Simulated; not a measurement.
# AuNaBa3BeO8, PBE: a self-consistent calculation at fixed positions

Program: an electronic-structure code (development build), plane waves with its own PAW datasets. The cell is a crystal's, with a point defect. It was generated, and needn't be a real material.

## Input

Lengths are in Å, energies in eV and positions fractional. Keys for the starting density, mixing and convergence are left out.

```yaml
crystal:
  lattice:
    - [0.029454, 5.72538, 0.041281]
    - [5.619027, 0.029454, 0.002867]
    - [2.820525, 2.823924, -7.310745]
  atoms:
    - { symbol: Au, position: [0.998695, 0.996381, 0.997989] }
    - { symbol: Na, position: [0.500249, 0.498123, 0.992324] }
    - { symbol: Ba, position: [0.629826, 0.107353, 0.775862] }
    - { symbol: Ba, position: [0.118358, 0.613795, 0.755955] }
    - { symbol: Ba, position: [0.377438, 0.869424, 0.250545] }
    - { symbol: Be, position: [0.872052, 0.373219, 0.246899] }
    - { symbol: O, position: [0.337496, 0.34798, 0.30403] }
    - { symbol: O, position: [0.653466, 0.651717, 0.689992] }
    - { symbol: O, position: [0.26664, 0.257642, 0.487827] }
    - { symbol: O, position: [0.735102, 0.753654, 0.510452] }
    - { symbol: O, position: [0.235722, 0.217786, 0.001515] }
    - { symbol: O, position: [0.232492, 0.78271, 0.99303] }
    - { symbol: O, position: [0.756707, 0.764149, 0.006316] }
    - { symbol: O, position: [0.766491, 0.225048, 0.002729] }
kpoints:
  mp_grid: { grid: [4, 4, 3], shift: [0.0, 0.0, 0.0] }
magnetization:
  spin_polarized: false
scf:
  occupations: { method: fermi_dirac }
  lower_state_search: "off"
hamiltonian:
  pseudopotentials: { kind: paw }
  xc: pbe
basis:
  ecutwfc: 420
```

## Result

- Free energy: -37110.6411 eV per cell, -2650.7601 eV per atom (its zero depends on the PAW datasets)
- Energy extrapolated to zero smearing: -37110.5394 eV per cell
- Valence electrons: 108
- k-points at the start of the run: 26
- Spin: not polarised

Electrons near each atom are the smooth valence density's integral over a sphere (radii in Å: Au 1.40, Na 1.40, Ba 1.40, Be 1.31, O 0.95). The spheres may overlap, only waves up to 11 Å⁻¹ are summed, and the values aren't ionic charges.

| Atom | Electrons |
|---|---|
| Au 1 | 19.33 |
| Na 2 | 8.82 |
| Ba 3 | 7.47 |
| Ba 4 | 7.40 |
| Ba 5 | 7.40 |
| Be 6 | 0.92 |
| O 7 | 5.75 |
| O 8 | 5.89 |
| O 9 | 5.74 |
| O 10 | 5.77 |
| O 11 | 5.75 |
| O 12 | 5.82 |
| O 13 | 5.74 |
| O 14 | 5.78 |

Long-wave Fourier components of the smooth valence density, as its integral over the cell times exp(-iG·r), in electrons:

| h k l | d, Å | Re | Im |
|---|---|---|---|
| 0 0 1 | 7.332 | 35.1 | 6.74 |
| 1 0 0 | 5.359 | -1.00 | -3.49 |
| 1 0 1 | 5.307 | -0.57 | 4.70 |
| 0 1 0 | 5.248 | 8.97 | 4.52 |
| 0 1 1 | 5.245 | 8.99 | -4.11 |
| 1 1 1 | 4.031 | 25.5 | 0.47 |
| 1 -1 0 | 3.989 | 25.7 | 0.83 |
| 1 0 -1 | 3.744 | 21.5 | -2.47 |
| 1 0 2 | 3.691 | 20.3 | 2.45 |
| 0 1 -1 | 3.690 | 17.4 | 2.60 |
| 0 1 2 | 3.686 | 17.8 | -2.19 |
| 0 0 2 | 3.666 | 28.5 | 2.69 |
| 1 1 0 | 3.549 | 6.56 | 3.64 |
| 1 -1 -1 | 3.518 | 6.84 | 2.60 |

This state isn't known to be the ground state.
